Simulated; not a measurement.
# BPt3Nd, a composed functional: a self-consistent calculation at fixed positions

Program: an electronic-structure code (development build), plane waves with its own PAW datasets. The cell is a known structure type with other elements put in, then strained and with its atoms displaced. It was generated, and needn't be a real material.

## Input

Lengths are in Å, energies in eV and positions fractional. Keys for the starting density, mixing and convergence are left out.

```yaml
crystal:
  lattice:
    - [4.122598, 0.029343, -0.022211]
    - [0.029343, 4.147818, -0.015425]
    - [-0.022211, -0.015425, 4.115048]
  atoms:
    - { symbol: B, position: [0.497822, 0.495128, 0.486934] }
    - { symbol: Pt, position: [0.010263, 0.498504, 0.500513] }
    - { symbol: Pt, position: [0.472104, 0.987016, 0.514984] }
    - { symbol: Pt, position: [0.472821, 0.506631, 0.008299] }
    - { symbol: Nd, position: [0.006543, 0.981396, 0.979818] }
kpoints:
  mp_grid: { grid: [5, 4, 5], shift: [0.5, 0.0, 0.0] }
magnetization:
  spin_polarized: false
scf:
  occupations: { method: fermi_dirac }
  lower_state_search: standard
hamiltonian:
  pseudopotentials: { kind: paw }
  xc: { exchange: r2scan, correlation: pbe }
basis:
  ecutwfc: 500
```

## Result

- Free energy: -45104.5868 eV per cell, -9020.9174 eV per atom (its zero depends on the PAW datasets)
- Energy extrapolated to zero smearing: -45104.4148 eV per cell
- Valence electrons: 71
- k-points at the start of the run: 51
- Spin: not polarised

Electrons near each atom are the smooth valence density's integral over a sphere (radii in Å: B 1.15, Pt 1.40, Nd 1.40). The spheres may overlap, only waves up to 11 Å⁻¹ are summed, and the values aren't ionic charges.

| Atom | Electrons |
|---|---|
| B 1 | 3.87 |
| Pt 2 | 17.52 |
| Pt 3 | 17.51 |
| Pt 4 | 17.53 |
| Nd 5 | 11.86 |

Long-wave Fourier components of the smooth valence density, as its integral over the cell times exp(-iG·r), in electrons:

| h k l | d, Å | Re | Im |
|---|---|---|---|
| 0 1 0 | 4.147 | -6.66 | 2.58 |
| 1 0 0 | 4.122 | -6.18 | -6.00 |
| 0 0 1 | 4.115 | -6.58 | 1.61 |
| 1 1 0 | 2.945 | -2.75 | -0.23 |
| 0 1 -1 | 2.932 | -2.86 | -2.01 |
| 1 0 -1 | 2.928 | -3.21 | -0.08 |
| 0 1 1 | 2.910 | -3.18 | 2.92 |
| 1 -1 0 | 2.903 | -3.28 | 0.98 |
| 1 0 1 | 2.897 | -2.99 | 1.00 |
| 1 1 -1 | 2.409 | 28.6 | 3.85 |
| 1 1 1 | 2.380 | 28.6 | 2.29 |
| 1 -1 -1 | 2.375 | 28.1 | 1.99 |
| 1 -1 1 | 2.369 | 28.5 | 0.45 |
| 0 2 0 | 2.074 | 24.2 | 1.49 |

This state isn't known to be the ground state.
